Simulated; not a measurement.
# Na5SCoO2, PBE: a self-consistent calculation at fixed positions

Program: an electronic-structure code (development build), plane waves with its own PAW datasets. The cell is strained, with displaced atoms. It was generated, and needn't be a real material.

## Input

Lengths are in Å, energies in eV and positions fractional. Keys for the starting density, mixing and convergence are left out.

```yaml
crystal:
  lattice:
    - [4.584378, -0.028016, -0.044672]
    - [-0.028016, 4.630681, -0.018373]
    - [-0.078268, -0.03219, 7.900728]
  atoms:
    - { symbol: Na, position: [0.00032, 0.995521, 0.499629] }
    - { symbol: S, position: [0.500972, 0.507861, 0.497566] }
    - { symbol: Na, position: [0.990287, 0.495085, 0.256594] }
    - { symbol: Na, position: [0.502423, 0.991576, 0.253346] }
    - { symbol: Na, position: [0.002696, 0.498292, 0.749994] }
    - { symbol: Na, position: [0.505079, 0.001414, 0.74918] }
    - { symbol: Co, position: [0.001923, 0.99382, 0.997679] }
    - { symbol: O, position: [0.015576, 0.998806, 0.220251] }
    - { symbol: O, position: [0.994851, 0.005073, 0.78195] }
kpoints:
  mp_grid: { grid: [4, 4, 3], shift: [0.5, 0.0, 0.0] }
magnetization:
  spin_polarized: false
scf:
  occupations: { method: fermi_dirac }
  lower_state_search: "off"
hamiltonian:
  pseudopotentials: { kind: paw }
  xc: pbe
basis:
  ecutwfc: 420
```

## Result

- Free energy: -14599.0805 eV per cell, -1622.1201 eV per atom (its zero depends on the PAW datasets)
- Energy extrapolated to zero smearing: -14598.9304 eV per cell
- Valence electrons: 80
- k-points at the start of the run: 24
- Spin: not polarised

Electrons near each atom are the smooth valence density's integral over a sphere (radii in Å: Na 1.40, S 1.32, Co 1.39, O 0.95). The spheres may overlap, only waves up to 11 Å⁻¹ are summed, and the values aren't ionic charges.

| Atom | Electrons |
|---|---|
| Na 1 | 8.43 |
| S 2 | 5.25 |
| Na 3 | 8.37 |
| Na 4 | 8.39 |
| Na 5 | 8.36 |
| Na 6 | 8.38 |
| Co 7 | 17.55 |
| O 8 | 5.69 |
| O 9 | 5.72 |

Long-wave Fourier components of the smooth valence density, as its integral over the cell times exp(-iG·r), in electrons:

| h k l | d, Å | Re | Im |
|---|---|---|---|
| 0 0 1 | 7.899 | 3.96 | 0.11 |
| 0 1 0 | 4.630 | 28.9 | 0.91 |
| 1 0 0 | 4.583 | 28.8 | 0.17 |
| 0 1 -1 | 4.009 | 12.4 | -0.10 |
| 1 0 -1 | 3.999 | 12.9 | -0.53 |
| 0 1 1 | 3.980 | 13.4 | 0.35 |
| 0 0 2 | 3.950 | -13.5 | 1.54 |
| 1 0 1 | 3.931 | 12.3 | 0.01 |
| 1 -1 0 | 3.278 | 4.98 | -0.32 |
| 1 1 0 | 3.238 | 4.90 | -0.64 |
| 1 -1 -1 | 3.036 | 6.12 | -0.69 |
| 1 0 -2 | 3.022 | 8.36 | -1.26 |
| 1 -1 1 | 3.018 | 4.45 | -0.47 |
| 0 1 -2 | 3.017 | 8.01 | 0.81 |

This state isn't known to be the ground state.
